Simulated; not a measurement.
# BiIn2Te4, r2SCAN: a self-consistent calculation at fixed positions

Program: an electronic-structure code (development build), plane waves with its own PAW datasets. The cell is a known structure type with other elements put in, then strained and with its atoms displaced. It was generated, and needn't be a real material.

## Input

Lengths are in Å, energies in eV and positions fractional. Keys for the starting density, mixing and convergence are left out.

```yaml
crystal:
  lattice:
    - [-0.072455, 6.03201, 0.090907]
    - [6.087675, -0.072455, -0.113841]
    - [3.121368, 2.888937, -6.236237]
  atoms:
    - { symbol: Bi, position: [0.021898, 0.004643, 0.004642] }
    - { symbol: In, position: [0.509123, 0.487746, 0.992227] }
    - { symbol: In, position: [0.755803, 0.250856, 0.492597] }
    - { symbol: Te, position: [0.354348, 0.39005, 0.720024] }
    - { symbol: Te, position: [0.632678, 0.126214, 0.233062] }
    - { symbol: Te, position: [0.879127, 0.860444, 0.764405] }
    - { symbol: Te, position: [0.133649, 0.603432, 0.252013] }
kpoints:
  mp_grid: { grid: [4, 4, 3], shift: [0.0, 0.0, 0.0] }
magnetization:
  spin_polarized: false
scf:
  occupations: { method: fermi_dirac }
  lower_state_search: "off"
hamiltonian:
  pseudopotentials: { kind: paw }
  xc: r2scan
basis:
  ecutwfc: 500
```

## Result

- Free energy: -51611.2160 eV per cell, -7373.0309 eV per atom (its zero depends on the PAW datasets)
- Energy extrapolated to zero smearing: -51611.1534 eV per cell
- Valence electrons: 105
- k-points at the start of the run: 26
- Spin: not polarised

Electrons near each atom are the smooth valence density's integral over a sphere (radii in Å: Bi 1.40, In 1.40, Te 1.40). The spheres may overlap, only waves up to 11 Å⁻¹ are summed, and the values aren't ionic charges.

| Atom | Electrons |
|---|---|
| Bi 1 | 13.18 |
| In 2 | 11.69 |
| In 3 | 11.61 |
| Te 4 | 14.29 |
| Te 5 | 14.36 |
| Te 6 | 14.31 |
| Te 7 | 14.35 |

Long-wave Fourier components of the smooth valence density, as its integral over the cell times exp(-iG·r), in electrons:

| h k l | d, Å | Re | Im |
|---|---|---|---|
| 0 0 1 | 6.220 | 12.4 | -0.60 |
| 0 1 1 | 5.545 | 1.46 | 9.73 |
| 1 0 0 | 5.488 | 3.05 | 8.13 |
| 0 1 0 | 5.388 | -1.78 | -11.4 |
| 1 0 1 | 5.364 | 3.62 | -6.79 |
| 1 -1 0 | 4.332 | 10.2 | 1.90 |
| 1 1 1 | 4.234 | 10.4 | -2.35 |
| 1 -1 -1 | 3.636 | 23.2 | -46.4 |
| 1 1 2 | 3.508 | 31.2 | -42.2 |
| 1 1 0 | 3.492 | 24.6 | 40.8 |
| 0 1 2 | 3.486 | -2.17 | -8.94 |
| 1 -1 1 | 3.479 | 25.3 | 39.3 |
| 1 0 -1 | 3.464 | 0.13 | -6.50 |
| 1 0 2 | 3.371 | -4.10 | 12.2 |

This state isn't known to be the ground state.
